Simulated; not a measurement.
# Pd4Ga4, r2SCAN: a self-consistent calculation at fixed positions

Program: an electronic-structure code (development build), plane waves with its own PAW datasets. The cell is a known structure type with other elements put in, then strained and with its atoms displaced. It was generated, and needn't be a real material.

## Input

Lengths are in Å, energies in eV and positions fractional. Keys for the starting density, mixing and convergence are left out.

```yaml
crystal:
  lattice:
    - [5.914421, 0.221332, -0.018427]
    - [0.216834, 5.831791, -0.035324]
    - [-0.009855, -0.019282, 3.199864]
  atoms:
    - { symbol: Pd, position: [0.161432, 0.063307, 0.168249] }
    - { symbol: Pd, position: [0.781061, 0.971011, 0.737406] }
    - { symbol: Pd, position: [0.658763, 0.436135, 0.778269] }
    - { symbol: Pd, position: [0.320186, 0.519833, 0.260857] }
    - { symbol: Ga, position: [0.56808, 0.211425, 0.272916] }
    - { symbol: Ga, position: [0.432962, 0.769256, 0.74964] }
    - { symbol: Ga, position: [0.077367, 0.292806, 0.726896] }
    - { symbol: Ga, position: [0.893402, 0.697302, 0.251808] }
kpoints:
  mp_grid: { grid: [3, 3, 6], shift: [0.5, 0.0, 0.5] }
magnetization:
  spin_polarized: false
scf:
  occupations: { method: fermi_dirac, width: 0.1208 }
  lower_state_search: "off"
hamiltonian:
  pseudopotentials: { kind: paw }
  xc: r2scan
basis:
  ecutwfc: 500
```

## Result

- Free energy: -43102.8244 eV per cell, -5387.8530 eV per atom (its zero depends on the PAW datasets)
- Energy extrapolated to zero smearing: -43102.7687 eV per cell
- Valence electrons: 124
- k-points at the start of the run: 27
- Spin: not polarised

Electrons near each atom are the smooth valence density's integral over a sphere (radii in Å: Pd 1.40, Ga 1.40). The spheres may overlap, only waves up to 11 Å⁻¹ are summed, and the values aren't ionic charges.

| Atom | Electrons |
|---|---|
| Pd 1 | 17.95 |
| Pd 2 | 17.83 |
| Pd 3 | 18.15 |
| Pd 4 | 17.99 |
| Ga 5 | 13.29 |
| Ga 6 | 12.77 |
| Ga 7 | 13.21 |
| Ga 8 | 12.41 |

Long-wave Fourier components of the smooth valence density, as the integral over the cell of the density times exp(-iG·r), in electrons:

| h k l | d, Å | Re | Im |
|---|---|---|---|
| 1 0 0 | 5.902 | -5.74 | 2.91 |
| 0 1 0 | 5.819 | -2.78 | -7.50 |
| 1 1 0 | 4.307 | 11.0 | 2.56 |
| 1 -1 0 | 3.998 | 17.2 | 5.55 |
| 0 0 1 | 3.200 | 3.56 | 1.40 |
| 2 0 0 | 2.951 | -8.77 | -6.38 |
| 0 2 0 | 2.910 | 6.17 | -1.65 |
| 1 0 -1 | 2.819 | 23.5 | 0.30 |
| 0 1 -1 | 2.818 | 3.82 | -3.25 |
| 1 0 1 | 2.806 | -19.5 | -6.62 |
| 0 1 1 | 2.790 | 2.53 | 1.59 |
| 2 1 0 | 2.715 | -40.0 | -7.41 |
| 1 2 0 | 2.690 | -11.2 | -4.99 |
| 1 1 -1 | 2.584 | -19.2 | -11.6 |

This state isn't known to be the ground state.
